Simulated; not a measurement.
# YPd2Si2, PBE: a self-consistent calculation at fixed positions

Program: an electronic-structure code (development build), plane waves with its own PAW datasets. The cell matches entry 1539347 of the Crystallography Open Database, at 0.994 times its volume per atom.

## Input

Lengths are in Å, energies in eV and positions fractional. Keys for the starting density, mixing and convergence are left out.

```yaml
crystal:
  lattice:
    - [0.0, 4.116099, 0.0]
    - [4.116099, 0.0, 0.0]
    - [2.058049, 2.058049, -4.910381]
  atoms:
    - { symbol: "Y", position: [0.0, 0.0, 0.0] }
    - { symbol: Pd, position: [0.75, 0.25, 0.5] }
    - { symbol: Pd, position: [0.25, 0.75, 0.5] }
    - { symbol: Si, position: [0.375, 0.375, 0.25] }
    - { symbol: Si, position: [0.625, 0.625, 0.75] }
kpoints:
  mp_grid: { grid: [5, 5, 4], shift: [0.5, 0.5, 0.5] }
magnetization:
  spin_polarized: false
scf:
  occupations: { method: fermi_dirac }
  lower_state_search: "off"
hamiltonian:
  pseudopotentials: { kind: paw }
  xc: pbe
basis:
  ecutwfc: 420
```

## Result

- Free energy: -19070.6101 eV per cell, -3814.1220 eV per atom (its zero depends on the PAW datasets)
- Energy extrapolated to zero smearing: -19070.5653 eV per cell
- Valence electrons: 55
- k-points at the start of the run: 30
- Spin: not polarised

Electrons near each atom are the smooth valence density's integral over a sphere (radii in Å: Y 1.40, Pd 1.40, Si 1.40). The spheres may overlap, only waves up to 11 Å⁻¹ are summed, and the values aren't ionic charges.

| Atom | Electrons |
|---|---|
| Y 1 | 8.84 |
| Pd 2 | 17.69 |
| Pd 3 | 17.69 |
| Si 4 | 3.81 |
| Si 5 | 3.81 |

Long-wave Fourier components of the smooth valence density, as its integral over the cell times exp(-iG·r), in electrons:

| h k l | d, Å | Re | Im |
|---|---|---|---|
| 0 0 1 | 4.910 | -22.3 | 0.00 |
| 0 1 0 | 3.796 | 4.04 | 0.00 |
| 0 1 1 | 3.796 | 4.04 | 0.00 |
| 1 0 0 | 3.796 | 4.04 | 0.00 |
| 1 0 1 | 3.796 | 4.04 | 0.00 |
| 1 1 1 | 2.910 | -15.8 | 0.00 |
| 1 -1 0 | 2.910 | -15.8 | 0.00 |
| 0 1 2 | 2.562 | 5.10 | 0.00 |
| 0 1 -1 | 2.562 | 5.11 | 0.00 |
| 1 0 2 | 2.562 | 5.10 | 0.00 |
| 1 0 -1 | 2.562 | 5.11 | 0.00 |
| 1 1 0 | 2.504 | 23.8 | 0.00 |
| 1 1 2 | 2.504 | 23.8 | 0.00 |
| 1 -1 1 | 2.504 | 23.8 | 0.00 |

This state isn't known to be the ground state.
